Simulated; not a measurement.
# YRh3, r2SCAN: a self-consistent calculation at fixed positions

Program: an electronic-structure code (development build), plane waves with its own PAW datasets. The cell is a known structure type with other elements put in, then strained and with its atoms displaced. It was generated, and needn't be a real material.

## Input

Lengths are in Å, energies in eV and positions fractional. Keys for the starting density, mixing and convergence are left out.

```yaml
crystal:
  lattice:
    - [3.877284, -0.003076, 0.002806]
    - [-0.003076, 3.926395, 0.000608]
    - [0.002806, 0.000608, 3.894373]
  atoms:
    - { symbol: "Y", position: [0.013609, 0.986883, 0.008656] }
    - { symbol: Rh, position: [0.001908, 0.533365, 0.473239] }
    - { symbol: Rh, position: [0.486058, 0.013031, 0.512447] }
    - { symbol: Rh, position: [0.489328, 0.505071, 0.010866] }
kpoints:
  mp_grid: { grid: [5, 5, 5], shift: [0.0, 0.0, 0.0] }
magnetization:
  spin_polarized: false
scf:
  occupations: { method: fermi_dirac }
  lower_state_search: "off"
hamiltonian:
  pseudopotentials: { kind: paw }
  xc: r2scan
basis:
  ecutwfc: 500
```

## Result

- Free energy: -23106.9563 eV per cell, -5776.7391 eV per atom (its zero depends on the PAW datasets)
- Energy extrapolated to zero smearing: -23106.9026 eV per cell
- Valence electrons: 62
- k-points at the start of the run: 63
- Spin: not polarised

Electrons near each atom are the smooth valence density's integral over a sphere (radii in Å: Y 1.40, Rh 1.40). The spheres may overlap, only waves up to 11 Å⁻¹ are summed, and the values aren't ionic charges.

| Atom | Electrons |
|---|---|
| Y 1 | 9.47 |
| Rh 2 | 16.55 |
| Rh 3 | 16.53 |
| Rh 4 | 16.54 |

Long-wave Fourier components of the smooth valence density, as its integral over the cell times exp(-iG·r), in electrons:

| h k l | d, Å | Re | Im |
|---|---|---|---|
| 0 1 0 | 3.926 | -5.72 | 2.63 |
| 0 0 1 | 3.894 | -5.75 | -2.40 |
| 1 0 0 | 3.877 | -5.88 | -2.73 |
| 0 1 1 | 2.765 | -5.02 | 2.32 |
| 0 1 -1 | 2.765 | -5.93 | -3.36 |
| 1 -1 0 | 2.761 | -4.97 | -3.47 |
| 1 1 0 | 2.757 | -4.94 | 2.48 |
| 1 0 1 | 2.750 | -5.10 | -2.12 |
| 1 0 -1 | 2.746 | -5.05 | 1.94 |
| 1 -1 1 | 2.253 | 26.6 | 3.04 |
| 1 -1 -1 | 2.252 | 26.8 | 3.10 |
| 1 1 1 | 2.251 | 27.2 | -1.45 |
| 1 1 -1 | 2.249 | 26.5 | -1.35 |
| 0 2 0 | 1.963 | 21.4 | -3.67 |

This state isn't known to be the ground state.
